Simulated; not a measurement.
# Cu8Ba2S6, RPBE: a self-consistent calculation at fixed positions

Program: an electronic-structure code (development build), plane waves with its own PAW datasets. The cell is strained, with displaced atoms. It was generated, and needn't be a real material.

## Input

Lengths are in Å, energies in eV and positions fractional. Keys for the starting density, mixing and convergence are left out.

```yaml
crystal:
  lattice:
    - [4.089367, 0.012553, 0.041224]
    - [2.023244, -6.952333, 0.156908]
    - [-0.105369, 0.203963, -10.662114]
  atoms:
    - { symbol: Cu, position: [0.116775, 0.780293, 0.470885] }
    - { symbol: Cu, position: [0.855738, 0.205977, 0.977667] }
    - { symbol: Cu, position: [0.925342, 0.198823, 0.533076] }
    - { symbol: Cu, position: [0.102309, 0.796248, 0.040843] }
    - { symbol: Ba, position: [0.267558, 0.491699, 0.747943] }
    - { symbol: Ba, position: [0.758325, 0.48276, 0.248537] }
    - { symbol: S, position: [0.068163, 0.867799, 0.240465] }
    - { symbol: S, position: [0.930655, 0.13183, 0.743643] }
    - { symbol: S, position: [0.635351, 0.69814, 0.556888] }
    - { symbol: S, position: [0.384952, 0.283761, 0.077113] }
    - { symbol: S, position: [0.368113, 0.313362, 0.448521] }
    - { symbol: S, position: [0.672104, 0.726108, 0.936835] }
    - { symbol: Cu, position: [0.522985, 0.977261, 0.61536] }
    - { symbol: Cu, position: [0.474942, 0.997876, 0.125856] }
    - { symbol: Cu, position: [0.529942, 0.990849, 0.382319] }
    - { symbol: Cu, position: [0.505193, 0.032825, 0.885212] }
kpoints:
  mp_grid: { grid: [5, 3, 2], shift: [0.0, 0.0, 0.5] }
magnetization:
  spin_polarized: false
scf:
  occupations: { method: cold, width: 0.0671 }
  lower_state_search: "off"
hamiltonian:
  pseudopotentials: { kind: paw }
  xc: rpbe
basis:
  ecutwfc: 420
```

## Result

- Free energy: -70403.2540 eV per cell, -4400.2034 eV per atom (its zero depends on the PAW datasets)
- Energy extrapolated to zero smearing: -70403.2540 eV per cell
- Valence electrons: 208
- k-points at the start of the run: 15
- Spin: not polarised

Electrons near each atom are the smooth valence density's integral over a sphere (radii in Å: Cu 1.40, Ba 1.40, S 1.32). The spheres may overlap, only waves up to 11 Å⁻¹ are summed, and the values aren't ionic charges.

| Atom | Electrons |
|---|---|
| Cu 1 | 18.52 |
| Cu 2 | 18.64 |
| Cu 3 | 18.55 |
| Cu 4 | 18.78 |
| Ba 5 | 7.39 |
| Ba 6 | 7.40 |
| S 7 | 5.43 |
| S 8 | 5.37 |
| S 9 | 5.62 |
| S 10 | 5.65 |
| S 11 | 5.38 |
| S 12 | 5.45 |
| Cu 13 | 18.74 |
| Cu 14 | 18.76 |
| Cu 15 | 18.44 |
| Cu 16 | 18.59 |

Long-wave Fourier components of the smooth valence density, as its integral over the cell times exp(-iG·r), in electrons:

| h k l | d, Å | Re | Im |
|---|---|---|---|
| 0 0 1 | 10.654 | -1.07 | -3.06 |
| 0 1 0 | 6.955 | 76.1 | -0.37 |
| 0 1 -1 | 5.930 | -12.4 | -4.45 |
| 0 1 1 | 5.723 | 16.2 | -6.92 |
| 0 0 2 | 5.327 | 59.8 | -6.56 |
| 0 1 -2 | 4.311 | 20.3 | 3.14 |
| 0 1 2 | 4.152 | 27.4 | -1.79 |
| 1 0 0 | 3.930 | -17.7 | 3.83 |
| 1 1 0 | 3.916 | -12.2 | 6.32 |
| 1 1 -1 | 3.712 | 1.29 | 5.31 |
| 1 0 -1 | 3.697 | 4.40 | 2.67 |
| 1 0 1 | 3.677 | -9.35 | 1.59 |
| 1 1 1 | 3.640 | 5.30 | 4.16 |
| 0 0 3 | 3.551 | -4.26 | -1.10 |

This state isn't known to be the ground state.
